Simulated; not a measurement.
# Hg4Cl4, a composed functional: a self-consistent calculation at fixed positions

Program: an electronic-structure code (development build), plane waves with its own PAW datasets. The cell is a known structure type with other elements put in, then strained and with its atoms displaced. It was generated, and needn't be a real material.

## Input

Lengths are in Å, energies in eV and positions fractional. Keys for the starting density, mixing and convergence are left out.

```yaml
crystal:
  lattice:
    - [4.416116, 0.008563, -0.026409]
    - [0.008563, 4.396463, -0.002141]
    - [-0.063018, -0.00511, 10.463763]
  atoms:
    - { symbol: Hg, position: [0.993988, 0.015401, 0.11814] }
    - { symbol: Hg, position: [0.488877, 0.51636, 0.616334] }
    - { symbol: Hg, position: [0.500415, 0.505855, 0.388729] }
    - { symbol: Hg, position: [0.993425, 0.998089, 0.879737] }
    - { symbol: Cl, position: [0.995973, 0.994112, 0.354165] }
    - { symbol: Cl, position: [0.515944, 0.495192, 0.842167] }
    - { symbol: Cl, position: [0.498402, 0.50849, 0.156016] }
    - { symbol: Cl, position: [0.987884, 0.001078, 0.64582] }
kpoints:
  mp_grid: { grid: [4, 4, 2], shift: [0.5, 0.0, 0.5] }
magnetization:
  spin_polarized: false
scf:
  occupations: { method: gaussian, width: 0.235 }
  lower_state_search: "off"
hamiltonian:
  pseudopotentials: { kind: paw }
  xc:
    exchange: { pbe: { weight: 1.0, kappa: 1.073, mu: 0.1953 } }
    correlation: { pbe: { weight: 1.0, beta: 0.047 } }
basis:
  ecutwfc: 420
```

## Result

- Free energy: -59496.8977 eV per cell, -7437.1122 eV per atom (its zero depends on the PAW datasets)
- Energy extrapolated to zero smearing: -59496.8977 eV per cell
- Valence electrons: 108
- k-points at the start of the run: 16
- Spin: not polarised

Electrons near each atom are the smooth valence density's integral over a sphere (radii in Å: Hg 1.40, Cl 1.28). The spheres may overlap, only waves up to 11 Å⁻¹ are summed, and the values aren't ionic charges.

| Atom | Electrons |
|---|---|
| Hg 1 | 18.58 |
| Hg 2 | 18.71 |
| Hg 3 | 18.68 |
| Hg 4 | 18.59 |
| Cl 5 | 6.20 |
| Cl 6 | 6.24 |
| Cl 7 | 6.21 |
| Cl 8 | 6.21 |

Long-wave Fourier components of the smooth valence density, as the integral over the cell of the density times exp(-iG·r), in electrons:

| h k l | d, Å | Re | Im |
|---|---|---|---|
| 0 0 1 | 10.463 | -1.62 | 0.68 |
| 0 0 2 | 5.232 | 0.11 | -0.17 |
| 1 0 0 | 4.416 | 0.03 | 1.15 |
| 0 1 0 | 4.396 | 0.03 | 1.13 |
| 1 0 -1 | 4.086 | 34.1 | 1.79 |
| 0 1 -1 | 4.054 | 35.2 | -2.40 |
| 0 1 1 | 4.052 | 32.7 | -2.71 |
| 1 0 1 | 4.051 | 34.1 | 1.36 |
| 0 0 3 | 3.488 | -2.81 | -1.21 |
| 1 0 -2 | 3.395 | 0.45 | -0.48 |
| 0 1 -2 | 3.367 | -0.34 | -0.12 |
| 0 1 2 | 3.364 | -1.21 | 0.26 |
| 1 0 2 | 3.355 | -2.01 | -0.10 |
| 1 1 0 | 3.122 | 66.3 | -0.94 |

This state isn't known to be the ground state.
